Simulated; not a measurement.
# SbI3, PBE: a self-consistent calculation at fixed positions

Program: an electronic-structure code (development build), plane waves with its own PAW datasets. The system is an isolated atom, molecule or cluster in a periodic box.

## Input

Lengths are in Å, energies in eV and positions fractional. Keys for the starting density, mixing and convergence are left out.

```yaml
crystal:
  lattice:
    - [13.968633, 0.0, 0.0]
    - [0.0, 13.437215, 0.0]
    - [0.0, 0.0, 12.554744]
  atoms:
    - { symbol: Sb, position: [0.463333934, 0.508273298, 0.484828944] }
    - { symbol: I, position: [0.346426816, 0.639872612, 0.385440706] }
    - { symbol: I, position: [0.653573184, 0.534992235, 0.46628053] }
    - { symbol: I, position: [0.379835865, 0.360127388, 0.614559294] }
kpoints:
  mp_grid: { grid: [1, 1, 1], shift: [0.0, 0.0, 0.0] }
magnetization:
  spin_polarized: false
scf:
  occupations: { method: fermi_dirac, width: 0.0131 }
  lower_state_search: "off"
hamiltonian:
  pseudopotentials: { kind: paw }
  xc: pbe
basis:
  ecutwfc: 420
```

## Result

- Free energy: -29022.9928 eV per cell, -7255.7482 eV per atom (its zero depends on the PAW datasets)
- Energy extrapolated to zero smearing: -29022.9928 eV per cell
- Valence electrons: 66
- k-points at the start of the run: 1
- Spin: not polarised

Electrons near each atom are the smooth valence density's integral over a sphere (radii in Å: Sb 1.40, I 1.40). The spheres may overlap, only waves up to 11 Å⁻¹ are summed, and the values aren't ionic charges.

| Atom | Electrons |
|---|---|
| Sb 1 | 12.93 |
| I 2 | 15.08 |
| I 3 | 15.09 |
| I 4 | 15.05 |

Long-wave Fourier components of the smooth valence density, as its integral over the cell times exp(-iG·r), in electrons:

| h k l | d, Å | Re | Im |
|---|---|---|---|
| 1 0 0 | 13.969 | -44.9 | -14.6 |
| 0 1 0 | 13.437 | -51.5 | 4.30 |
| 0 0 1 | 12.555 | -55.0 | -4.77 |
| 1 1 0 | 9.684 | 34.6 | 5.05 |
| 1 -1 0 | 9.684 | 36.8 | 6.47 |
| 1 0 1 | 9.338 | 38.9 | 9.95 |
| 1 0 -1 | 9.338 | 36.8 | 6.93 |
| 0 1 1 | 9.174 | 61.3 | 0.47 |
| 0 1 -1 | 9.174 | 27.2 | -8.63 |
| 1 1 1 | 7.668 | -41.9 | -14.3 |
| 1 1 -1 | 7.668 | -17.5 | 12.3 |
| 1 -1 1 | 7.668 | -23.0 | 6.05 |
| 1 -1 -1 | 7.668 | -41.7 | -12.5 |
| 2 0 0 | 6.984 | 1.95 | 21.0 |

This state isn't known to be the ground state.
